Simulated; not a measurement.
# RbHgN3O5F, r2SCAN: a self-consistent calculation at fixed positions

Program: an electronic-structure code (development build), plane waves with its own PAW datasets. The cell is a crystal's, with a point defect. It was generated, and needn't be a real material.

## Input

Lengths are in Å, energies in eV and positions fractional. Keys for the starting density, mixing and convergence are left out.

```yaml
crystal:
  lattice:
    - [5.615087, -0.003492, 0.027404]
    - [-0.003492, 5.637099, 0.001601]
    - [0.027404, 0.001601, 5.623966]
  atoms:
    - { symbol: Rb, position: [0.992315, 0.009957, 0.002636] }
    - { symbol: Hg, position: [0.48777, 0.483786, 0.497544] }
    - { symbol: "N", position: [0.007169, 0.497698, 0.509736] }
    - { symbol: "N", position: [0.508621, 0.998687, 0.494251] }
    - { symbol: "N", position: [0.515447, 0.524194, 0.998539] }
    - { symbol: O, position: [0.997345, 0.241514, 0.494397] }
    - { symbol: O, position: [0.001113, 0.747122, 0.49536] }
    - { symbol: F, position: [0.494644, 0.009931, 0.247881] }
    - { symbol: O, position: [0.52056, 0.986828, 0.766201] }
    - { symbol: O, position: [0.246622, 0.514836, 0.016144] }
    - { symbol: O, position: [0.74168, 0.497827, 0.004101] }
kpoints:
  mp_grid: { grid: [3, 3, 3], shift: [0.0, 0.0, 0.5] }
magnetization:
  spin_polarized: false
scf:
  occupations: { method: cold, width: 0.0222 }
  lower_state_search: "off"
hamiltonian:
  pseudopotentials: { kind: paw }
  xc: r2scan
basis:
  ecutwfc: 500
```

## Result

- Free energy: -21886.6767 eV per cell, -1989.6979 eV per atom (its zero depends on the PAW datasets)
- Energy extrapolated to zero smearing: -21886.6771 eV per cell
- Valence electrons: 81
- k-points at the start of the run: 14
- Spin: not polarised

Electrons near each atom are the smooth valence density's integral over a sphere (radii in Å: Rb 1.40, Hg 1.40, N 1.02, O 0.95, F 0.96). The spheres may overlap, only waves up to 11 Å⁻¹ are summed, and the values aren't ionic charges.

| Atom | Electrons |
|---|---|
| Rb 1 | 7.44 |
| Hg 2 | 18.44 |
| N 3 | 4.94 |
| N 4 | 4.87 |
| N 5 | 5.17 |
| O 6 | 5.49 |
| O 7 | 5.53 |
| F 8 | 6.78 |
| O 9 | 5.43 |
| O 10 | 5.42 |
| O 11 | 5.76 |

Long-wave Fourier components of the smooth valence density, as its integral over the cell times exp(-iG·r), in electrons:

| h k l | d, Å | Re | Im |
|---|---|---|---|
| 0 1 0 | 5.637 | -13.2 | -1.03 |
| 0 0 1 | 5.624 | -14.1 | -2.17 |
| 1 0 0 | 5.615 | -15.8 | -0.09 |
| 1 0 1 | 3.993 | 5.06 | 2.83 |
| 0 1 1 | 3.982 | 6.57 | 1.56 |
| 1 -1 0 | 3.981 | 5.57 | 1.57 |
| 0 1 -1 | 3.980 | 8.25 | 2.92 |
| 1 1 0 | 3.976 | 6.44 | 2.40 |
| 1 0 -1 | 3.954 | 7.43 | 0.55 |
| 1 -1 1 | 3.259 | -1.09 | 1.49 |
| 1 1 1 | 3.258 | 1.28 | -2.98 |
| 1 -1 -1 | 3.239 | 1.21 | -0.02 |
| 1 1 -1 | 3.235 | 0.64 | -4.12 |
| 0 2 0 | 2.818 | 32.9 | -0.07 |

This state isn't known to be the ground state.
